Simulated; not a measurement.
# C2Sc5, r2SCAN: a self-consistent calculation at fixed positions

Program: an electronic-structure code (development build), plane waves with its own PAW datasets. The system is an isolated atom, molecule or cluster in a periodic box.

## Input

Lengths are in Å, energies in eV and positions fractional. Keys for the starting density, mixing and convergence are left out.

```yaml
crystal:
  lattice:
    - [11.801487, 0.0, 0.0]
    - [0.0, 11.411276, 0.0]
    - [0.0, 0.0, 11.694703]
  atoms:
    - { symbol: C, position: [0.50399325, 0.584554702, 0.482872789] }
    - { symbol: Sc, position: [0.464745608, 0.421807386, 0.370180509] }
    - { symbol: Sc, position: [0.330452451, 0.649134688, 0.449753905] }
    - { symbol: Sc, position: [0.586746988, 0.658247647, 0.333469803] }
    - { symbol: C, position: [0.53866855, 0.469239748, 0.535798455] }
    - { symbol: Sc, position: [0.437021275, 0.578281307, 0.666530197] }
    - { symbol: Sc, position: [0.669547549, 0.341752353, 0.490889259] }
kpoints:
  mp_grid: { grid: [1, 1, 1], shift: [0.0, 0.0, 0.0] }
magnetization:
  spin_polarized: false
scf:
  occupations: { method: fermi_dirac }
  lower_state_search: "off"
hamiltonian:
  pseudopotentials: { kind: paw }
  xc: r2scan
basis:
  ecutwfc: 500
```

## Result

- Free energy: -11193.9640 eV per cell, -1599.1377 eV per atom (its zero depends on the PAW datasets)
- Energy extrapolated to zero smearing: -11193.7872 eV per cell
- Valence electrons: 63
- k-points at the start of the run: 1
- Spin: not polarised

Electrons near each atom are the smooth valence density's integral over a sphere (radii in Å: C 1.06, Sc 1.40). The spheres may overlap, only waves up to 11 Å⁻¹ are summed, and the values aren't ionic charges.

| Atom | Electrons |
|---|---|
| C 1 | 4.02 |
| Sc 2 | 9.55 |
| Sc 3 | 9.44 |
| Sc 4 | 9.41 |
| C 5 | 3.93 |
| Sc 6 | 9.44 |
| Sc 7 | 9.41 |

Long-wave Fourier components of the smooth valence density, as its integral over the cell times exp(-iG·r), in electrons:

| h k l | d, Å | Re | Im |
|---|---|---|---|
| 1 0 0 | 11.802 | -46.7 | 0.12 |
| 0 0 1 | 11.695 | -45.7 | -11.0 |
| 0 1 0 | 11.411 | -43.2 | 9.60 |
| 1 0 1 | 8.307 | 36.4 | 7.52 |
| 1 0 -1 | 8.307 | 28.7 | -8.47 |
| 1 1 0 | 8.204 | 44.7 | -6.08 |
| 1 -1 0 | 8.204 | 22.8 | 9.82 |
| 0 1 1 | 8.167 | 33.3 | 1.45 |
| 0 1 -1 | 8.167 | 29.0 | -9.13 |
| 1 1 1 | 6.716 | -37.8 | 1.95 |
| 1 1 -1 | 6.716 | -32.1 | 3.17 |
| 1 -1 1 | 6.716 | -13.9 | -11.2 |
| 1 -1 -1 | 6.716 | -10.4 | 2.71 |
| 2 0 0 | 5.901 | 16.3 | 0.39 |

This state isn't known to be the ground state.
